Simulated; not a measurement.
# CH4, a composed functional: a self-consistent calculation at fixed positions

Program: an electronic-structure code (development build), plane waves with its own PAW datasets. The system is an isolated atom, molecule or cluster in a periodic box.

## Input

Lengths are in Å, energies in eV and positions fractional. Keys for the starting density, mixing and convergence are left out.

```yaml
crystal:
  lattice:
    - [8.972846, 0.0, 0.0]
    - [0.0, 9.057709, 0.0]
    - [0.0, 0.0, 9.092574]
  atoms:
    - { symbol: C, position: [0.500040315, 0.5083984, 0.509571444] }
    - { symbol: H, position: [0.567359401, 0.576562937, 0.569418026] }
    - { symbol: H, position: [0.442274366, 0.565771146, 0.42181341] }
    - { symbol: H, position: [0.427441843, 0.45654572, 0.57818659] }
    - { symbol: H, position: [0.572558157, 0.423437063, 0.45570065] }
kpoints:
  mp_grid: { grid: [1, 1, 1], shift: [0.0, 0.0, 0.0] }
magnetization:
  spin_polarized: false
scf:
  occupations: { method: cold, width: 0.0821 }
  lower_state_search: "off"
hamiltonian:
  pseudopotentials: { kind: paw }
  xc: { exchange: { rpbe: 0.17, rpw86: 0.83 }, correlation: lda }
basis:
  ecutwfc: 420
```

## Result

- Free energy: -327.6302 eV per cell, -65.5260 eV per atom (its zero depends on the PAW datasets)
- Energy extrapolated to zero smearing: -327.6302 eV per cell
- Valence electrons: 8
- k-points at the start of the run: 1
- Spin: not polarised

Electrons near each atom are the smooth valence density's integral over a sphere (radii in Å: C 1.06, H 0.66). The spheres may overlap, only waves up to 11 Å⁻¹ are summed, and the values aren't ionic charges.

| Atom | Electrons |
|---|---|
| C 1 | 4.73 |
| H 2 | 0.98 |
| H 3 | 0.89 |
| H 4 | 0.98 |
| H 5 | 0.85 |

Long-wave Fourier components of the smooth valence density, as its integral over the cell times exp(-iG·r), in electrons:

| h k l | d, Å | Re | Im |
|---|---|---|---|
| 0 0 1 | 9.093 | -7.25 | 0.36 |
| 0 1 0 | 9.058 | -7.26 | 0.32 |
| 1 0 0 | 8.973 | -7.25 | 0.06 |
| 0 1 1 | 6.417 | 6.57 | -0.62 |
| 0 1 -1 | 6.417 | 6.61 | 0.08 |
| 1 0 1 | 6.387 | 6.57 | -0.41 |
| 1 0 -1 | 6.387 | 6.59 | 0.24 |
| 1 1 0 | 6.375 | 6.62 | -0.32 |
| 1 -1 0 | 6.375 | 6.56 | 0.30 |
| 1 1 1 | 5.220 | -6.02 | 0.42 |
| 1 1 -1 | 5.220 | -6.05 | 0.20 |
| 1 -1 1 | 5.220 | -5.97 | 0.29 |
| 1 -1 -1 | 5.220 | -5.94 | -0.74 |
| 0 0 2 | 4.546 | 5.38 | -0.58 |

This state isn't known to be the ground state.
